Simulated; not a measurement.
# Ge2Eu, r2SCAN: a self-consistent calculation at fixed positions

Program: an electronic-structure code (development build), plane waves with its own PAW datasets. The cell is a known structure type with other elements put in, then strained and with its atoms displaced. It was generated, and needn't be a real material.

## Input

Lengths are in Å, energies in eV and positions fractional. Keys for the starting density, mixing and convergence are left out.

```yaml
crystal:
  lattice:
    - [2.098721, 3.665947, 0.004876]
    - [-2.127089, 3.682326, -0.004323]
    - [0.010175, 0.000353, 4.644596]
  atoms:
    - { symbol: Ge, position: [0.339067, 0.390384, 0.525077] }
    - { symbol: Ge, position: [0.655683, 0.654631, 0.485899] }
    - { symbol: Eu, position: [0.022228, 0.972986, 0.036051] }
kpoints:
  mp_grid: { grid: [5, 5, 4], shift: [0.0, 0.0, 0.5] }
magnetization:
  spin_polarized: true
scf:
  occupations: { method: methfessel_paxton, width: 0.0603 }
hamiltonian:
  pseudopotentials: { kind: paw }
  xc: r2scan
basis:
  ecutwfc: 500
```

## Result

- Free energy: -17386.9832 eV per cell, -5795.6611 eV per atom (its zero depends on the PAW datasets)
- Energy extrapolated to zero smearing: -17386.9831 eV per cell
- Valence electrons: 45
- k-points at the start of the run: 50
- Spin: collinear
- Total spin moment of the cell: about 6.9 μB

Electrons near each atom are the smooth valence density's integral over a sphere (radii in Å: Ge 1.40, Eu 1.40). The spheres may overlap, only waves up to 11 Å⁻¹ are summed, and the values aren't ionic charges. The spin moments are the program's own, from other spheres that don't overlap.

| Atom | Electrons | Spin moment, μB |
|---|---|---|
| Ge 1 | 13.23 | -0.01 |
| Ge 2 | 13.23 | -0.01 |
| Eu 3 | 14.81 | 6.80 |

Long-wave Fourier components of the smooth valence density, as its integral over the cell times exp(-iG·r), in electrons:

| h k l | d, Å | Re | Im |
|---|---|---|---|
| 0 0 1 | 4.645 | -10.7 | -2.12 |
| 0 1 0 | 3.675 | -3.23 | 3.98 |
| 1 1 0 | 3.674 | 5.97 | 1.03 |
| 1 0 0 | 3.651 | -0.56 | -1.78 |
| 0 1 -1 | 2.887 | 19.5 | 2.46 |
| 1 1 1 | 2.882 | 11.6 | -2.22 |
| 1 1 -1 | 2.881 | 16.0 | 1.76 |
| 0 1 1 | 2.877 | 23.5 | -3.05 |
| 1 0 1 | 2.876 | 20.9 | -3.57 |
| 1 0 -1 | 2.865 | 17.5 | 1.23 |
| 0 0 2 | 2.322 | 22.3 | -4.32 |
| 1 2 0 | 2.126 | 19.5 | -2.24 |
| 1 -1 0 | 2.113 | 21.1 | 0.37 |
| 2 1 0 | 2.112 | 20.9 | -2.28 |

This state isn't known to be the ground state.
